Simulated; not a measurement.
# Ba2YbTaO6, PBE: a self-consistent calculation at fixed positions

Program: an electronic-structure code (development build), plane waves with its own PAW datasets. The cell is strained, with displaced atoms. It was generated, and needn't be a real material.

## Input

Lengths are in Å, energies in eV and positions fractional. Keys for the starting density, mixing and convergence are left out.

```yaml
crystal:
  lattice:
    - [0.004703, 4.119255, 4.128736]
    - [4.093155, 0.012358, 4.121081]
    - [4.112243, 4.130689, -0.006731]
  atoms:
    - { symbol: Ba, position: [0.263486, 0.237072, 0.242257] }
    - { symbol: Ba, position: [0.745237, 0.750106, 0.731684] }
    - { symbol: Yb, position: [0.462515, 0.498173, 0.529421] }
    - { symbol: Ta, position: [0.982141, 0.011499, 0.015627] }
    - { symbol: O, position: [0.746387, 0.284457, 0.240234] }
    - { symbol: O, position: [0.198798, 0.775987, 0.244515] }
    - { symbol: O, position: [0.223198, 0.782038, 0.768532] }
    - { symbol: O, position: [0.788539, 0.210078, 0.762324] }
    - { symbol: O, position: [0.239068, 0.230461, 0.775061] }
    - { symbol: O, position: [0.73205, 0.779322, 0.248478] }
kpoints:
  mp_grid: { grid: [4, 4, 4], shift: [0.0, 0.0, 0.0] }
magnetization:
  spin_polarized: false
scf:
  occupations: { method: fermi_dirac }
  lower_state_search: "off"
hamiltonian:
  pseudopotentials: { kind: paw }
  xc: pbe
basis:
  ecutwfc: 420
```

## Result

- Free energy: -39044.6997 eV per cell, -3904.4700 eV per atom (its zero depends on the PAW datasets)
- Energy extrapolated to zero smearing: -39044.5513 eV per cell
- Valence electrons: 93
- k-points at the start of the run: 36
- Spin: not polarised

Electrons near each atom are the smooth valence density's integral over a sphere (radii in Å: Ba 1.40, Yb 1.40, Ta 1.40, O 0.95). The spheres may overlap, only waves up to 11 Å⁻¹ are summed, and the values aren't ionic charges.

| Atom | Electrons |
|---|---|
| Ba 1 | 7.41 |
| Ba 2 | 7.41 |
| Yb 3 | 22.51 |
| Ta 4 | 12.50 |
| O 5 | 5.75 |
| O 6 | 5.83 |
| O 7 | 5.77 |
| O 8 | 5.80 |
| O 9 | 5.81 |
| O 10 | 5.74 |

Long-wave Fourier components of the smooth valence density, as the integral over the cell of the density times exp(-iG·r), in electrons:

| h k l | d, Å | Re | Im |
|---|---|---|---|
| 0 0 1 | 4.767 | -8.26 | 2.60 |
| 1 1 1 | 4.756 | -7.97 | -1.62 |
| 1 0 0 | 4.749 | -7.26 | -3.38 |
| 0 1 0 | 4.737 | -6.31 | -0.80 |
| 1 1 0 | 4.128 | 26.7 | 3.92 |
| 1 0 1 | 4.119 | 28.0 | 1.21 |
| 0 1 1 | 4.100 | 27.1 | -4.46 |
| 2 1 1 | 2.916 | 19.9 | 3.58 |
| 0 1 -1 | 2.915 | 20.0 | 0.49 |
| 1 1 2 | 2.914 | 19.9 | -1.46 |
| 1 0 -1 | 2.914 | 18.4 | 5.16 |
| 1 2 1 | 2.904 | 20.3 | 5.65 |
| 1 -1 0 | 2.897 | 20.5 | 2.71 |
| 1 1 -1 | 2.491 | -8.48 | -5.69 |

This state isn't known to be the ground state.
